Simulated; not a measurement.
# O3LaV, a composed functional: a self-consistent calculation at fixed positions

Program: an electronic-structure code (development build), plane waves with its own PAW datasets. The cell is strained, with displaced atoms. It was generated, and needn't be a real material.

## Input

Lengths are in Å, energies in eV and positions fractional. Keys for the starting density, mixing and convergence are left out.

```yaml
crystal:
  lattice:
    - [3.895884, -0.025285, -0.025279]
    - [-0.025285, 3.971984, 0.029005]
    - [-0.025279, 0.029005, 3.944566]
  atoms:
    - { symbol: O, position: [0.512968, 0.504179, 0.999307] }
    - { symbol: O, position: [0.008037, 0.492741, 0.493812] }
    - { symbol: O, position: [0.495003, 0.994735, 0.49975] }
    - { symbol: La, position: [0.002849, 0.991113, 0.001614] }
    - { symbol: V, position: [0.498044, 0.507368, 0.49814], spin: 2.0 }
kpoints:
  mp_grid: { grid: [5, 5, 5], shift: [0, 0, 0] }
magnetization:
  spin_polarized: true
scf:
  occupations: { method: fermi_dirac }
hamiltonian:
  pseudopotentials: { kind: paw }
  xc:
    exchange: pbe
    correlation: pbe
    exx: [{ coeff: 0.198, omega: 0.939 }, { coeff: 0.128 }]
basis:
  ecutwfc: 420
```

## Result

- Free energy: -10873.6775 eV per cell, -2174.7355 eV per atom (its zero depends on the PAW datasets)
- Energy extrapolated to zero smearing: -10873.6752 eV per cell
- Valence electrons: 42
- k-points at the start of the run: 63
- Spin: collinear
- Total spin moment of the cell: about 2.0 μB

Electrons near each atom are the smooth valence density's integral over a sphere (radii in Å: O 0.95, La 1.40, V 1.40). The spheres may overlap, only waves up to 11 Å⁻¹ are summed, and the values aren't ionic charges. The spin moments are the program's own, from other spheres that don't overlap.

| Atom | Electrons | Spin moment, μB |
|---|---|---|
| O 1 | 5.76 | 0.02 |
| O 2 | 5.77 | 0.02 |
| O 3 | 5.75 | 0.02 |
| La 4 | 8.03 | 0.03 |
| V 5 | 13.21 | 1.42 |

Long-wave Fourier components of the smooth valence density, as the integral over the cell of the density times exp(-iG·r), in electrons:

| h k l | d, Å | Re | Im |
|---|---|---|---|
| 0 1 0 | 3.971 | -9.11 | 0.85 |
| 0 0 1 | 3.944 | -9.12 | -0.36 |
| 1 0 0 | 3.895 | -9.13 | -0.23 |
| 0 1 1 | 2.819 | 7.14 | 0.20 |
| 1 -1 0 | 2.799 | 7.06 | 0.39 |
| 1 0 -1 | 2.789 | 7.07 | 0.88 |
| 0 1 -1 | 2.778 | 6.88 | -0.20 |
| 1 1 0 | 2.763 | 6.85 | -0.86 |
| 1 0 1 | 2.754 | 6.85 | 0.62 |
| 1 -1 -1 | 2.304 | 6.42 | -1.19 |
| 1 1 1 | 2.264 | 6.29 | 0.20 |
| 1 1 -1 | 2.262 | 6.29 | 0.07 |
| 1 -1 1 | 2.262 | 6.32 | -1.04 |
| 0 2 0 | 1.986 | 15.9 | -0.05 |

This state isn't known to be the ground state. A hybrid can settle in a wrong state on a partly filled d or f shell, so these values are doubtful.
